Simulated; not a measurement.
# Sc3, PBE: a self-consistent calculation at fixed positions

Program: an electronic-structure code (development build), plane waves with its own PAW datasets. The cell is a crystal's, with a point defect. It was generated, and needn't be a real material.

## Input

Lengths are in Å, energies in eV and positions fractional. Keys for the starting density, mixing and convergence are left out.

```yaml
crystal:
  lattice:
    - [4.523272, 0.090852, 0.056763]
    - [0.090852, 4.780719, -0.005287]
    - [0.056763, -0.005287, 4.545551]
  atoms:
    - { symbol: Sc, position: [0.972617, 0.521619, 0.472418] }
    - { symbol: Sc, position: [0.495324, 0.022309, 0.517224] }
    - { symbol: Sc, position: [0.511958, 0.530968, 0.963277] }
kpoints:
  mp_grid: { grid: [4, 4, 4], shift: [0.0, 0.0, 0.0] }
magnetization:
  spin_polarized: false
scf:
  occupations: { method: fermi_dirac }
  lower_state_search: "off"
hamiltonian:
  pseudopotentials: { kind: paw }
  xc: pbe
basis:
  ecutwfc: 420
```

## Result

- Free energy: -6405.0936 eV per cell, -2135.0312 eV per atom (its zero depends on the PAW datasets)
- Energy extrapolated to zero smearing: -6404.9596 eV per cell
- Valence electrons: 33
- k-points at the start of the run: 36
- Spin: not polarised

Electrons near each atom are the smooth valence density's integral over a sphere (radii in Å: Sc 1.40). The spheres may overlap, only waves up to 11 Å⁻¹ are summed, and the values aren't ionic charges.

| Atom | Electrons |
|---|---|
| Sc 1 | 9.42 |
| Sc 2 | 9.37 |
| Sc 3 | 9.42 |

Long-wave Fourier components of the smooth valence density, as its integral over the cell times exp(-iG·r), in electrons:

| h k l | d, Å | Re | Im |
|---|---|---|---|
| 0 1 0 | 4.778 | -8.32 | 1.61 |
| 0 0 1 | 4.545 | -8.30 | 1.41 |
| 1 0 0 | 4.520 | -8.31 | 1.84 |
| 1 1 0 | 3.349 | -6.87 | -1.32 |
| 0 1 -1 | 3.298 | -6.26 | 0.93 |
| 0 1 1 | 3.288 | -6.33 | 1.60 |
| 1 0 1 | 3.246 | -6.05 | -3.79 |
| 1 -1 0 | 3.221 | -6.03 | -2.29 |
| 1 0 -1 | 3.165 | -6.04 | 2.81 |
| 1 1 1 | 2.718 | 17.0 | -0.27 |
| 1 1 -1 | 2.675 | 16.2 | -3.49 |
| 1 -1 1 | 2.653 | 15.9 | 4.89 |
| 1 -1 -1 | 2.604 | 16.3 | 1.64 |
| 0 2 0 | 2.389 | 14.5 | -4.72 |

This state isn't known to be the ground state.
